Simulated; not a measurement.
# CaB6, r2SCAN: a self-consistent calculation at fixed positions

Program: an electronic-structure code (development build), plane waves with its own PAW datasets. The cell is a slab in vacuum. It was generated, and needn't be a real material.

## Input

Lengths are in Å, energies in eV and positions fractional. Keys for the starting density, mixing and convergence are left out.

```yaml
crystal:
  lattice:
    - [5.900204, 0.0, 0.0]
    - [-2.922033, 5.134712, 0.0]
    - [0.0, 0.0, 17.96981969]
  atoms:
    - { symbol: Ca, position: [0.153634, 0.780363, 0.51065074] }
    - { symbol: B, position: [0.728856, 0.968174, 0.52115891] }
    - { symbol: B, position: [0.620922, 0.739807, 0.48649713] }
    - { symbol: B, position: [0.041906, 0.260476, 0.52698468] }
    - { symbol: B, position: [0.31121, 0.396414, 0.47725244] }
    - { symbol: B, position: [0.741328, 0.238215, 0.52312331] }
    - { symbol: B, position: [0.638857, 0.431537, 0.47301532] }
kpoints:
  mp_grid: { grid: [4, 4, 1], shift: [0.5, 0.5, 0.0] }
magnetization:
  spin_polarized: false
scf:
  occupations: { method: fermi_dirac, width: 0.0354 }
  lower_state_search: "off"
hamiltonian:
  pseudopotentials: { kind: paw }
  xc: r2scan
efield:
  axis: 3
  dipole_correction: true
basis:
  ecutwfc: 500
```

## Result

- Free energy: -2754.2325 eV per cell, -393.4618 eV per atom (its zero depends on the PAW datasets)
- Energy extrapolated to zero smearing: -2754.2269 eV per cell
- Valence electrons: 28
- k-points at the start of the run: 8
- Spin: not polarised

Electrons near each atom are the smooth valence density's integral over a sphere (radii in Å: Ca 1.40, B 1.15). The spheres may overlap, only waves up to 11 Å⁻¹ are summed, and the values aren't ionic charges.

| Atom | Electrons |
|---|---|
| Ca 1 | 8.29 |
| B 2 | 3.65 |
| B 3 | 3.23 |
| B 4 | 2.99 |
| B 5 | 2.80 |
| B 6 | 3.12 |
| B 7 | 2.70 |

Long-wave Fourier components of the smooth valence density, as its integral over the cell times exp(-iG·r), in electrons:

| h k l | d, Å | Re | Im |
|---|---|---|---|
| 0 0 1 | 17.970 | -27.2 | 0.77 |
| 0 0 2 | 8.985 | 24.9 | -1.47 |
| 0 0 3 | 5.990 | -21.6 | 2.02 |
| 0 1 0 | 5.135 | -0.36 | 3.20 |
| 1 0 0 | 5.128 | 2.05 | -0.87 |
| 1 -1 0 | 5.104 | -2.68 | -0.14 |
| 0 1 1 | 4.937 | 0.31 | -2.30 |
| 0 1 -1 | 4.937 | 0.29 | -4.23 |
| 1 0 1 | 4.931 | -2.06 | 2.00 |
| 1 0 -1 | 4.931 | -2.05 | -0.11 |
| 1 -1 1 | 4.910 | 2.27 | -0.86 |
| 1 -1 -1 | 4.910 | 3.10 | 1.31 |
| 0 0 4 | 4.492 | 17.9 | -2.42 |
| 0 1 2 | 4.458 | -0.11 | 1.65 |

This state isn't known to be the ground state.
